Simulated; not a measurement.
# B4Rh5Zr2GeS4SrLi2, PBE: a self-consistent calculation at fixed positions

Program: an electronic-structure code (development build), plane waves with its own PAW datasets. The cell is a stack of two films. It was generated, and needn't be a real material.

## Input

Lengths are in Å, energies in eV and positions fractional. Keys for the starting density, mixing and convergence are left out.

```yaml
crystal:
  lattice:
    - [5.629049, 0.006429, -0.006882]
    - [1.149564, -5.84345, 0.01119]
    - [-0.011664, -0.020633, 9.554499]
  atoms:
    - { symbol: B, position: [0.592218, 0.886021, 0.035105] }
    - { symbol: B, position: [0.071085, 0.791065, 0.165617] }
    - { symbol: B, position: [0.234573, 0.348096, 0.051791] }
    - { symbol: B, position: [0.3015, 0.143196, 0.346662] }
    - { symbol: Rh, position: [0.094338, 0.912599, 0.352767] }
    - { symbol: Rh, position: [0.298963, 0.084166, 0.164441] }
    - { symbol: Rh, position: [0.883182, 0.597094, 0.062397] }
    - { symbol: Zr, position: [0.651924, 0.678002, 0.320208] }
    - { symbol: Zr, position: [0.723937, 0.236855, 0.189216] }
    - { symbol: Rh, position: [0.165411, 0.464036, 0.259917] }
    - { symbol: Rh, position: [0.436845, 0.626716, 0.055179] }
    - { symbol: Ge, position: [0.962715, 0.699213, 0.86209] }
    - { symbol: S, position: [0.288351, 0.363202, 0.565775] }
    - { symbol: S, position: [0.951792, 0.338407, 0.849543] }
    - { symbol: S, position: [0.834686, 0.881266, 0.664122] }
    - { symbol: S, position: [0.330226, 0.753158, 0.862468] }
    - { symbol: Sr, position: [0.505945, 0.181585, 0.889939] }
    - { symbol: Li, position: [0.985879, 0.278285, 0.613695] }
    - { symbol: Li, position: [0.45334, 0.737826, 0.60523] }
kpoints:
  mp_grid: { grid: [3, 3, 2], shift: [0.0, 0.0, 0.0] }
magnetization:
  spin_polarized: false
scf:
  occupations: { method: fermi_dirac }
  lower_state_search: "off"
hamiltonian:
  pseudopotentials: { kind: paw }
  xc: pbe
basis:
  ecutwfc: 420
```

## Result

- Free energy: -52859.6401 eV per cell, -2782.0863 eV per atom (its zero depends on the PAW datasets)
- Energy extrapolated to zero smearing: -52859.4678 eV per cell
- Valence electrons: 175
- k-points at the start of the run: 10
- Spin: not polarised

Electrons near each atom are the smooth valence density's integral over a sphere (radii in Å: B 1.15, Rh 1.40, Zr 1.40, Ge 1.40, S 1.32, Sr 1.40, Li 1.40). The spheres may overlap, only waves up to 11 Å⁻¹ are summed, and the values aren't ionic charges.

| Atom | Electrons |
|---|---|
| B 1 | 3.14 |
| B 2 | 3.23 |
| B 3 | 3.32 |
| B 4 | 3.46 |
| Rh 5 | 16.63 |
| Rh 6 | 17.32 |
| Rh 7 | 17.27 |
| Zr 8 | 9.95 |
| Zr 9 | 10.03 |
| Rh 10 | 16.75 |
| Rh 11 | 17.19 |
| Ge 12 | 13.98 |
| S 13 | 5.22 |
| S 14 | 5.50 |
| S 15 | 5.31 |
| S 16 | 5.92 |
| Sr 17 | 8.44 |
| Li 18 | 3.33 |
| Li 19 | 2.63 |

Long-wave Fourier components of the smooth valence density, as its integral over the cell times exp(-iG·r), in electrons:

| h k l | d, Å | Re | Im |
|---|---|---|---|
| 0 0 1 | 9.554 | 42.5 | -45.8 |
| 0 1 0 | 5.845 | -15.7 | 20.1 |
| 1 0 0 | 5.524 | 13.0 | -18.8 |
| 0 1 1 | 4.995 | -22.0 | 9.86 |
| 0 1 -1 | 4.976 | -14.8 | 7.45 |
| 1 0 -1 | 4.789 | 10.1 | 4.47 |
| 0 0 2 | 4.777 | -14.7 | -2.29 |
| 1 0 1 | 4.776 | -26.1 | 5.30 |
| 1 1 0 | 4.465 | -16.1 | 2.81 |
| 1 1 1 | 4.046 | -24.9 | -0.18 |
| 1 1 -1 | 4.044 | 0.38 | -0.10 |
| 0 1 2 | 3.707 | -23.4 | 18.6 |
| 0 1 -2 | 3.691 | 3.94 | 4.04 |
| 1 -1 0 | 3.678 | 3.62 | -17.2 |

This state isn't known to be the ground state.
